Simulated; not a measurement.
# InBiAg2, r2SCAN: a self-consistent calculation at fixed positions

Program: an electronic-structure code (development build), plane waves with its own PAW datasets. The cell is a known structure type with other elements put in, at an estimated volume, with no exact symmetry. It was generated, and needn't be a real material.

## Input

Lengths are in Å, energies in eV and positions fractional. Keys for the starting density, mixing and convergence are left out.

```yaml
crystal:
  lattice:
    - [0.05375067, 3.50544156, 3.4512757]
    - [3.5239713, 0.04591861, 3.45910875]
    - [3.56561481, 3.55491712, 0.0042751]
  atoms:
    - { symbol: In, position: [0.988952, 0.958265, 0.060388] }
    - { symbol: Bi, position: [0.381775, 0.567232, 0.55782] }
    - { symbol: Ag, position: [0.232595, 0.31912, 0.226255] }
    - { symbol: Ag, position: [0.712101, 0.762649, 0.809231] }
kpoints:
  mp_grid: { grid: [5, 5, 5], shift: [0.5, 0.5, 0.0] }
magnetization:
  spin_polarized: false
scf:
  occupations: { method: fermi_dirac }
  lower_state_search: "off"
hamiltonian:
  pseudopotentials: { kind: paw }
  xc: r2scan
basis:
  ecutwfc: 500
```

## Result

- Free energy: -33229.5221 eV per cell, -8307.3805 eV per atom (its zero depends on the PAW datasets)
- Energy extrapolated to zero smearing: -33229.5004 eV per cell
- Valence electrons: 66
- k-points at the start of the run: 63
- Spin: not polarised

Electrons near each atom are the smooth valence density's integral over a sphere (radii in Å: In 1.40, Bi 1.40, Ag 1.40). The spheres may overlap, only waves up to 11 Å⁻¹ are summed, and the values aren't ionic charges.

| Atom | Electrons |
|---|---|
| In 1 | 11.54 |
| Bi 2 | 12.96 |
| Ag 3 | 18.15 |
| Ag 4 | 18.11 |

Long-wave Fourier components of the smooth valence density, as its integral over the cell times exp(-iG·r), in electrons:

| h k l | d, Å | Re | Im |
|---|---|---|---|
| 1 1 1 | 4.072 | -1.45 | 0.09 |
| 0 0 1 | 4.065 | 6.82 | -0.69 |
| 0 1 0 | 4.002 | -5.39 | 7.91 |
| 1 0 0 | 3.990 | -0.10 | -6.52 |
| 0 1 1 | 3.517 | -11.0 | 2.50 |
| 1 0 1 | 3.506 | -10.6 | -0.90 |
| 1 1 0 | 3.453 | -10.2 | 7.89 |
| 1 1 2 | 2.518 | 31.6 | -11.4 |
| 1 2 1 | 2.468 | 30.6 | -10.7 |
| 0 1 -1 | 2.462 | 30.2 | 0.50 |
| 1 0 -1 | 2.460 | 27.7 | 13.8 |
| 2 1 1 | 2.459 | 32.2 | 3.59 |
| 1 -1 0 | 2.450 | 27.6 | 13.2 |
| 1 2 2 | 2.134 | 3.36 | 1.79 |

This state isn't known to be the ground state.
